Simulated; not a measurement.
# Te2Au2Be2, PBE: a self-consistent calculation at fixed positions

Program: an electronic-structure code (development build), plane waves with its own PAW datasets. The cell is a known structure type with other elements put in, at an estimated volume. It was generated, and needn't be a real material.

## Input

Lengths are in Å, energies in eV and positions fractional. Keys for the starting density, mixing and convergence are left out.

```yaml
crystal:
  lattice:
    - [5.143921, 0.0, 0.0]
    - [0.0, 4.40041, 0.0]
    - [0.0, 0.0, 6.243591]
  atoms:
    - { symbol: Te, position: [0.25, 0.0, 0.2965] }
    - { symbol: Te, position: [0.75, 0.0, 0.7035] }
    - { symbol: Au, position: [0.0, 0.0, 0.0] }
    - { symbol: Au, position: [0.5, 0.0, 0.0] }
    - { symbol: Be, position: [0.25, 0.5, 0.7073] }
    - { symbol: Be, position: [0.75, 0.5, 0.2927] }
kpoints:
  mp_grid: { grid: [4, 4, 3], shift: [0.5, 0.0, 0.0] }
magnetization:
  spin_polarized: false
scf:
  occupations: { method: fermi_dirac, width: 0.0139 }
  lower_state_search: "off"
hamiltonian:
  pseudopotentials: { kind: paw }
  xc: pbe
basis:
  ecutwfc: 420
```

## Result

- Free energy: -40434.4689 eV per cell, -6739.0781 eV per atom (its zero depends on the PAW datasets)
- Energy extrapolated to zero smearing: -40434.4671 eV per cell
- Valence electrons: 74
- k-points at the start of the run: 12
- Spin: not polarised

Electrons near each atom are the smooth valence density's integral over a sphere (radii in Å: Te 1.40, Au 1.40, Be 1.31). The spheres may overlap, only waves up to 11 Å⁻¹ are summed, and the values aren't ionic charges.

| Atom | Electrons |
|---|---|
| Te 1 | 14.67 |
| Te 2 | 14.67 |
| Au 3 | 18.56 |
| Au 4 | 18.56 |
| Be 5 | 1.04 |
| Be 6 | 1.04 |

Long-wave Fourier components of the smooth valence density, as its integral over the cell times exp(-iG·r), in electrons:

| h k l | d, Å | Re | Im |
|---|---|---|---|
| 0 0 1 | 6.244 | 24.8 | 0.00 |
| 0 1 0 | 4.400 | 52.2 | 0.00 |
| 1 0 1 | 3.970 | -20.4 | 0.00 |
| 1 0 -1 | 3.970 | 20.4 | 0.00 |
| 0 1 1 | 3.597 | 20.9 | 0.00 |
| 0 1 -1 | 3.597 | 20.9 | 0.00 |
| 0 0 2 | 3.122 | 7.29 | 0.00 |
| 1 1 1 | 2.948 | -18.3 | 0.00 |
| 1 1 -1 | 2.948 | 18.3 | 0.00 |
| 1 -1 1 | 2.948 | -18.3 | 0.00 |
| 1 -1 -1 | 2.948 | 18.3 | 0.00 |
| 1 0 2 | 2.669 | 9.14 | 0.00 |
| 1 0 -2 | 2.669 | -9.14 | 0.00 |
| 2 0 0 | 2.572 | 3.50 | 0.00 |

This state isn't known to be the ground state.
